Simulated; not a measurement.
# Ge2NbRh2, r2SCAN: a self-consistent calculation at fixed positions

Program: an electronic-structure code (development build), plane waves with its own PAW datasets. The cell is a known structure type with other elements put in, then strained and with its atoms displaced. It was generated, and needn't be a real material.

## Input

Lengths are in Å, energies in eV and positions fractional. Keys for the starting density, mixing and convergence are left out.

```yaml
crystal:
  lattice:
    - [-0.035703, 4.072147, -0.042121]
    - [3.974005, -0.035703, -0.008554]
    - [1.979919, 2.071242, -5.109247]
  atoms:
    - { symbol: Ge, position: [0.385985, 0.3588, 0.240918] }
    - { symbol: Ge, position: [0.615141, 0.638664, 0.740521] }
    - { symbol: Nb, position: [0.019448, 0.016803, 0.988608] }
    - { symbol: Rh, position: [0.736251, 0.287126, 0.455788] }
    - { symbol: Rh, position: [0.228945, 0.735872, 0.481753] }
kpoints:
  mp_grid: { grid: [5, 5, 4], shift: [0.0, 0.5, 0.0] }
magnetization:
  spin_polarized: false
scf:
  occupations: { method: fermi_dirac }
  lower_state_search: "off"
hamiltonian:
  pseudopotentials: { kind: paw }
  xc: r2scan
basis:
  ecutwfc: 500
```

## Result

- Free energy: -26000.8520 eV per cell, -5200.1704 eV per atom (its zero depends on the PAW datasets)
- Energy extrapolated to zero smearing: -26000.7912 eV per cell
- Valence electrons: 75
- k-points at the start of the run: 51
- Spin: not polarised

Electrons near each atom are the smooth valence density's integral over a sphere (radii in Å: Ge 1.40, Nb 1.40, Rh 1.40). The spheres may overlap, only waves up to 11 Å⁻¹ are summed, and the values aren't ionic charges.

| Atom | Electrons |
|---|---|
| Ge 1 | 13.77 |
| Ge 2 | 13.39 |
| Nb 3 | 10.94 |
| Rh 4 | 16.70 |
| Rh 5 | 16.64 |

Long-wave Fourier components of the smooth valence density, as its integral over the cell times exp(-iG·r), in electrons:

| h k l | d, Å | Re | Im |
|---|---|---|---|
| 0 0 1 | 5.083 | -18.1 | -4.88 |
| 1 0 1 | 3.807 | -4.52 | -0.80 |
| 1 0 0 | 3.752 | -7.49 | -0.91 |
| 0 1 1 | 3.707 | -6.37 | -1.15 |
| 0 1 0 | 3.695 | -9.59 | -0.69 |
| 1 -1 0 | 2.869 | 4.77 | -4.07 |
| 1 1 1 | 2.818 | 5.00 | -4.55 |
| 1 0 2 | 2.632 | 16.7 | 0.32 |
| 0 1 2 | 2.584 | 16.8 | 1.61 |
| 1 0 -1 | 2.578 | 15.1 | -1.61 |
| 0 1 -1 | 2.573 | 23.3 | -2.83 |
| 0 0 2 | 2.542 | 4.64 | 5.66 |
| 1 -1 1 | 2.511 | 18.9 | 6.68 |
| 1 -1 -1 | 2.486 | 25.7 | -0.89 |

This state isn't known to be the ground state.
